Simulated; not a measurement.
# Cs4Si2As4, BLYP: a self-consistent calculation at fixed positions

Program: an electronic-structure code (development build), plane waves with its own PAW datasets. The cell is strained, with displaced atoms. It was generated, and needn't be a real material.

## Input

Lengths are in Å, energies in eV and positions fractional. Keys for the starting density, mixing and convergence are left out.

```yaml
crystal:
  lattice:
    - [-0.096377, 0.105956, 6.485632]
    - [7.255731, -3.928256, 3.072066]
    - [7.183556, 3.607114, -3.288614]
  atoms:
    - { symbol: Cs, position: [0.333072, 0.0223, 0.688775] }
    - { symbol: Cs, position: [0.655083, 0.984366, 0.309724] }
    - { symbol: Cs, position: [0.160832, 0.692028, 0.01292] }
    - { symbol: Cs, position: [0.835109, 0.308322, 0.983095] }
    - { symbol: Si, position: [0.261933, 0.493741, 0.505724] }
    - { symbol: Si, position: [0.750312, 0.502471, 0.493955] }
    - { symbol: As, position: [0.346762, 0.747038, 0.436931] }
    - { symbol: As, position: [0.661137, 0.252095, 0.5644] }
    - { symbol: As, position: [0.152519, 0.437361, 0.746156] }
    - { symbol: As, position: [0.85428, 0.564366, 0.262137] }
kpoints:
  mp_grid: { grid: [4, 3, 3], shift: [0.5, 0.5, 0.5] }
magnetization:
  spin_polarized: false
scf:
  occupations: { method: fermi_dirac }
  lower_state_search: "off"
hamiltonian:
  pseudopotentials: { kind: paw }
  xc: blyp
basis:
  ecutwfc: 420
```

## Result

- Free energy: -43507.9193 eV per cell, -4350.7919 eV per atom (its zero depends on the PAW datasets)
- Energy extrapolated to zero smearing: -43507.9185 eV per cell
- Valence electrons: 104
- k-points at the start of the run: 18
- Spin: not polarised

Electrons near each atom are the smooth valence density's integral over a sphere (radii in Å: Cs 1.40, Si 1.40, As 1.40). The spheres may overlap, only waves up to 11 Å⁻¹ are summed, and the values aren't ionic charges.

| Atom | Electrons |
|---|---|
| Cs 1 | 6.70 |
| Cs 2 | 6.70 |
| Cs 3 | 6.70 |
| Cs 4 | 6.70 |
| Si 5 | 3.48 |
| Si 6 | 3.52 |
| As 7 | 14.14 |
| As 8 | 14.16 |
| As 9 | 14.21 |
| As 10 | 14.27 |

Long-wave Fourier components of the smooth valence density, as its integral over the cell times exp(-iG·r), in electrons:

| h k l | d, Å | Re | Im |
|---|---|---|---|
| 0 1 1 | 7.212 | 22.3 | -0.32 |
| 0 1 0 | 6.871 | -23.4 | -0.22 |
| 0 0 1 | 6.628 | -24.3 | 0.29 |
| 1 0 -1 | 5.976 | 0.05 | -0.82 |
| 1 1 0 | 5.849 | -0.57 | 0.08 |
| 1 0 0 | 5.019 | 0.77 | -0.12 |
| 1 1 -1 | 4.865 | 0.33 | 0.18 |
| 1 -1 -1 | 4.222 | 20.9 | -0.45 |
| 0 2 1 | 4.151 | -9.09 | 0.56 |
| 1 2 0 | 4.045 | 20.6 | -1.06 |
| 1 1 1 | 4.025 | -19.5 | 1.56 |
| 1 0 -2 | 4.022 | -20.1 | 0.19 |
| 0 1 2 | 3.991 | -9.12 | -1.11 |
| 1 -1 -2 | 3.916 | -0.84 | 0.70 |

This state isn't known to be the ground state.
